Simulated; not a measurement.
# Be10C5, PBE: a self-consistent calculation at fixed positions

Program: an electronic-structure code (development build), plane waves with its own PAW datasets. The cell is a slab in vacuum. It was generated, and needn't be a real material.

## Input

Lengths are in Å, energies in eV and positions fractional. Keys for the starting density, mixing and convergence are left out.

```yaml
crystal:
  lattice:
    - [2.973373, 0.0, 0.0]
    - [-1.418399, 2.628924, 0.0]
    - [0.0, 0.0, 20.635563]
  atoms:
    - { symbol: Be, position: [0.660963, 0.263586, 0.009549] }
    - { symbol: Be, position: [0.35146, 0.627974, 0.133938] }
    - { symbol: Be, position: [0.986074, 0.963049, 0.244832] }
    - { symbol: Be, position: [0.685966, 0.26824, 0.362014] }
    - { symbol: Be, position: [0.240708, 0.527053, 0.493652] }
    - { symbol: Be, position: [0.923668, 0.907818, 0.074226] }
    - { symbol: Be, position: [0.71264, 0.290474, 0.19466] }
    - { symbol: Be, position: [0.206183, 0.448715, 0.320249] }
    - { symbol: Be, position: [0.88627, 0.878819, 0.430378] }
    - { symbol: Be, position: [0.58371, 0.17841, 0.55271] }
    - { symbol: C, position: [0.601743, 0.230129, 0.103139] }
    - { symbol: C, position: [0.291952, 0.486524, 0.223213] }
    - { symbol: C, position: [0.948012, 0.842971, 0.33704] }
    - { symbol: C, position: [0.613491, 0.224473, 0.459561] }
    - { symbol: C, position: [0.231418, 0.519277, 0.580825] }
kpoints:
  mp_grid: { grid: [7, 7, 1], shift: [0.5, 0.5, 0.0] }
magnetization:
  spin_polarized: false
scf:
  occupations: { method: fermi_dirac }
  lower_state_search: "off"
hamiltonian:
  pseudopotentials: { kind: paw }
  xc: pbe
basis:
  ecutwfc: 420
```

## Result

- Free energy: -2175.5355 eV per cell, -145.0357 eV per atom (its zero depends on the PAW datasets)
- Energy extrapolated to zero smearing: -2175.4835 eV per cell
- Valence electrons: 40
- k-points at the start of the run: 25
- Spin: not polarised

Electrons near each atom are the smooth valence density's integral over a sphere (radii in Å: Be 1.31, C 1.06). The spheres may overlap, only waves up to 11 Å⁻¹ are summed, and the values aren't ionic charges.

| Atom | Electrons |
|---|---|
| Be 1 | 1.71 |
| Be 2 | 3.38 |
| Be 3 | 3.77 |
| Be 4 | 3.63 |
| Be 5 | 3.32 |
| Be 6 | 3.09 |
| Be 7 | 3.65 |
| Be 8 | 3.75 |
| Be 9 | 3.26 |
| Be 10 | 2.98 |
| C 11 | 4.21 |
| C 12 | 4.37 |
| C 13 | 4.34 |
| C 14 | 4.14 |
| C 15 | 3.59 |

Long-wave Fourier components of the smooth valence density, as its integral over the cell times exp(-iG·r), in electrons:

| h k l | d, Å | Re | Im |
|---|---|---|---|
| 0 0 1 | 20.636 | -7.47 | -18.4 |
| 0 0 2 | 10.318 | 3.38 | -4.14 |
| 0 0 3 | 6.878 | -3.19 | -0.60 |
| 0 0 4 | 5.159 | -0.90 | -3.84 |
| 0 0 5 | 4.127 | -0.32 | 0.28 |
| 0 0 6 | 3.439 | -2.59 | 0.45 |
| 0 0 7 | 2.948 | -1.92 | -1.94 |
| 0 1 0 | 2.629 | -2.36 | -3.07 |
| 1 0 0 | 2.617 | -1.16 | -0.07 |
| 0 1 1 | 2.608 | 0.01 | -0.36 |
| 0 1 -1 | 2.608 | 1.86 | -0.51 |
| 1 0 1 | 2.596 | -0.28 | 0.62 |
| 1 0 -1 | 2.596 | -1.88 | 1.04 |
| 0 0 8 | 2.579 | -1.48 | 9.54 |

This state isn't known to be the ground state.
